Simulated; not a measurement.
# AgNa, r2SCAN: a self-consistent calculation at fixed positions

Program: an electronic-structure code (development build), plane waves with its own PAW datasets. The cell is a known structure type with other elements put in, then strained and with its atoms displaced. It was generated, and needn't be a real material.

## Input

Lengths are in Å, energies in eV and positions fractional. Keys for the starting density, mixing and convergence are left out.

```yaml
crystal:
  lattice:
    - [3.351974, 0.009526, -0.064255]
    - [0.009526, 3.476441, 0.065538]
    - [-0.064255, 0.065538, 3.281656]
  atoms:
    - { symbol: Ag, position: [0.987876, 0.003053, 0.045159] }
    - { symbol: Na, position: [0.602189, 0.446761, 0.496876] }
kpoints:
  mp_grid: { grid: [5, 5, 6], shift: [0.0, 0.0, 0.5] }
magnetization:
  spin_polarized: false
scf:
  occupations: { method: methfessel_paxton, width: 0.0353 }
  lower_state_search: "off"
hamiltonian:
  pseudopotentials: { kind: paw }
  xc: r2scan
basis:
  ecutwfc: 500
```

## Result

- Free energy: -9092.0205 eV per cell, -4546.0102 eV per atom (its zero depends on the PAW datasets)
- Energy extrapolated to zero smearing: -9092.0205 eV per cell
- Valence electrons: 28
- k-points at the start of the run: 75
- Spin: not polarised

Electrons near each atom are the smooth valence density's integral over a sphere (radii in Å: Ag 1.40, Na 1.40). The spheres may overlap, only waves up to 11 Å⁻¹ are summed, and the values aren't ionic charges.

| Atom | Electrons |
|---|---|
| Ag 1 | 18.07 |
| Na 2 | 8.53 |

Long-wave Fourier components of the smooth valence density, as its integral over the cell times exp(-iG·r), in electrons:

| h k l | d, Å | Re | Im |
|---|---|---|---|
| 0 1 0 | 3.474 | 7.30 | -2.59 |
| 1 0 0 | 3.350 | 8.02 | 5.21 |
| 0 0 1 | 3.278 | 6.02 | -3.90 |
| 0 1 1 | 2.432 | 15.7 | -1.07 |
| 1 1 0 | 2.420 | 16.2 | -1.22 |
| 1 -1 0 | 2.404 | 13.7 | -3.95 |
| 1 0 -1 | 2.390 | 14.4 | -0.01 |
| 0 1 -1 | 2.339 | 15.4 | 4.47 |
| 1 0 1 | 2.299 | 14.5 | -5.45 |
| 1 -1 -1 | 1.991 | 4.80 | 7.55 |
| 1 1 -1 | 1.948 | 2.63 | 4.37 |
| 1 1 1 | 1.946 | 2.82 | -0.32 |
| 1 -1 1 | 1.889 | 4.61 | 2.74 |
| 0 2 0 | 1.737 | 10.4 | 2.66 |

This state isn't known to be the ground state.
